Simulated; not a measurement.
# Mo4Sn4, r2SCAN: a self-consistent calculation at fixed positions

Program: an electronic-structure code (development build), plane waves with its own PAW datasets. The cell is a known structure type with other elements put in, at an estimated volume. It was generated, and needn't be a real material.

## Input

Lengths are in Å, energies in eV and positions fractional. Keys for the starting density, mixing and convergence are left out.

```yaml
crystal:
  lattice:
    - [10.796853, 0.0, 0.0]
    - [0.0, 3.843487, 0.0]
    - [0.0, 0.0, 4.177996]
  atoms:
    - { symbol: Mo, position: [0.8508, 0.25, 0.4793] }
    - { symbol: Mo, position: [0.6492, 0.75, 0.9793] }
    - { symbol: Mo, position: [0.3508, 0.25, 0.0207] }
    - { symbol: Mo, position: [0.1492, 0.75, 0.5207] }
    - { symbol: Sn, position: [0.1194, 0.25, 0.1198] }
    - { symbol: Sn, position: [0.3806, 0.75, 0.6198] }
    - { symbol: Sn, position: [0.6194, 0.25, 0.3802] }
    - { symbol: Sn, position: [0.8806, 0.75, 0.8802] }
kpoints:
  mp_grid: { grid: [2, 5, 4], shift: [0.5, 0.0, 0.5] }
magnetization:
  spin_polarized: false
scf:
  occupations: { method: fermi_dirac }
  lower_state_search: "off"
hamiltonian:
  pseudopotentials: { kind: paw }
  xc: r2scan
basis:
  ecutwfc: 500
```

## Result

- Free energy: -44014.7560 eV per cell, -5501.8445 eV per atom (its zero depends on the PAW datasets)
- Energy extrapolated to zero smearing: -44014.5458 eV per cell
- Valence electrons: 112
- k-points at the start of the run: 6
- Spin: not polarised

Electrons near each atom are the smooth valence density's integral over a sphere (radii in Å: Mo 1.40, Sn 1.40). The spheres may overlap, only waves up to 11 Å⁻¹ are summed, and the values aren't ionic charges.

| Atom | Electrons |
|---|---|
| Mo 1 | 12.60 |
| Mo 2 | 12.60 |
| Mo 3 | 12.60 |
| Mo 4 | 12.60 |
| Sn 5 | 12.57 |
| Sn 6 | 12.57 |
| Sn 7 | 12.57 |
| Sn 8 | 12.57 |

Long-wave Fourier components of the smooth valence density, as its integral over the cell times exp(-iG·r), in electrons:

| h k l | d, Å | Re | Im |
|---|---|---|---|
| 2 0 0 | 5.398 | -10.6 | 0.00 |
| 1 0 1 | 3.896 | -1.65 | 0.00 |
| 1 0 -1 | 3.896 | -1.65 | 0.00 |
| 2 0 1 | 3.304 | -20.1 | 0.00 |
| 2 0 -1 | 3.304 | 20.1 | 0.00 |
| 2 1 0 | 3.131 | -3.08 | 0.00 |
| 2 -1 0 | 3.131 | 3.08 | 0.00 |
| 0 1 1 | 2.829 | -24.7 | 0.00 |
| 0 1 -1 | 2.829 | 24.7 | 0.00 |
| 1 1 1 | 2.736 | -37.2 | 0.00 |
| 1 1 -1 | 2.736 | -37.2 | 0.00 |
| 1 -1 1 | 2.736 | 37.2 | 0.00 |
| 1 -1 -1 | 2.736 | 37.2 | 0.00 |
| 3 0 1 | 2.727 | 12.1 | 0.00 |

This state isn't known to be the ground state.
